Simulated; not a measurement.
# K4In4Te8Se, a composed functional: a self-consistent calculation at fixed positions

Program: an electronic-structure code (development build), plane waves with its own PAW datasets. The cell is a crystal's, with a point defect. It was generated, and needn't be a real material.

## Input

Lengths are in Å, energies in eV and positions fractional. Keys for the starting density, mixing and convergence are left out.

```yaml
crystal:
  lattice:
    - [-8.665638, 0.029454, 7.564373]
    - [4.109348, -4.21962, 3.502095]
    - [4.124536, 4.27945, 3.554589]
  atoms:
    - { symbol: K, position: [0.134713, 0.119508, 0.156978] }
    - { symbol: K, position: [0.642089, 0.652184, 0.600313] }
    - { symbol: K, position: [0.380947, 0.387358, 0.39422] }
    - { symbol: K, position: [0.884273, 0.868258, 0.868988] }
    - { symbol: In, position: [0.117152, 0.61896, 0.634005] }
    - { symbol: In, position: [0.628136, 0.137524, 0.129775] }
    - { symbol: In, position: [0.360954, 0.861085, 0.866193] }
    - { symbol: In, position: [0.881565, 0.377251, 0.38785] }
    - { symbol: Te, position: [0.343517, 0.483373, 0.853452] }
    - { symbol: Te, position: [0.8337, 0.966495, 0.319507] }
    - { symbol: Te, position: [0.099028, 0.596818, 0.265832] }
    - { symbol: Te, position: [0.578143, 0.09116, 0.742299] }
    - { symbol: Te, position: [0.155604, 0.032513, 0.665572] }
    - { symbol: Te, position: [0.668992, 0.531823, 0.159978] }
    - { symbol: Te, position: [0.398911, 0.927071, 0.271895] }
    - { symbol: Te, position: [0.918317, 0.406952, 0.749206] }
    - { symbol: Se, position: [0.251878, 0.857765, 0.468218] }
kpoints:
  mp_grid: { grid: [2, 3, 3], shift: [0.5, 0.0, 0.0] }
magnetization:
  spin_polarized: false
scf:
  occupations: { method: fermi_dirac }
  lower_state_search: "off"
hamiltonian:
  pseudopotentials: { kind: paw }
  xc: { exchange: r2scan, correlation: pbesol }
basis:
  ecutwfc: 500
```

## Result

- Free energy: -90191.7954 eV per cell, -5305.3997 eV per atom (its zero depends on the PAW datasets)
- Energy extrapolated to zero smearing: -90191.7642 eV per cell
- Valence electrons: 232
- k-points at the start of the run: 9
- Spin: not polarised

Electrons near each atom are the smooth valence density's integral over a sphere (radii in Å: K 1.40, In 1.40, Te 1.40, Se 1.40). The spheres may overlap, only waves up to 11 Å⁻¹ are summed, and the values aren't ionic charges.

| Atom | Electrons |
|---|---|
| K 1 | 7.90 |
| K 2 | 7.84 |
| K 3 | 7.85 |
| K 4 | 7.84 |
| In 5 | 11.76 |
| In 6 | 11.40 |
| In 7 | 11.47 |
| In 8 | 11.46 |
| Te 9 | 14.23 |
| Te 10 | 14.17 |
| Te 11 | 14.29 |
| Te 12 | 14.17 |
| Te 13 | 14.29 |
| Te 14 | 14.17 |
| Te 15 | 14.42 |
| Te 16 | 14.30 |
| Se 17 | 15.89 |

Long-wave Fourier components of the smooth valence density, as its integral over the cell times exp(-iG·r), in electrons:

| h k l | d, Å | Re | Im |
|---|---|---|---|
| 1 0 0 | 11.383 | 2.22 | -17.9 |
| 0 0 1 | 6.701 | -19.0 | -3.71 |
| 0 1 0 | 6.624 | 8.73 | 13.2 |
| 1 0 -1 | 6.000 | -36.3 | 13.2 |
| 1 -1 0 | 5.976 | -43.4 | -11.6 |
| 2 0 0 | 5.691 | -16.8 | 0.95 |
| 1 0 1 | 5.572 | -5.46 | 15.4 |
| 1 1 0 | 5.504 | 7.30 | -8.49 |
| 0 1 1 | 5.365 | -0.76 | -13.9 |
| 1 -1 -1 | 5.148 | 17.5 | 8.72 |
| 1 1 1 | 4.604 | -4.17 | 8.31 |
| 2 -1 0 | 4.534 | -8.65 | 15.7 |
| 2 0 -1 | 4.531 | 10.2 | -8.96 |
| 0 1 -1 | 4.249 | -4.73 | -6.69 |

This state isn't known to be the ground state.
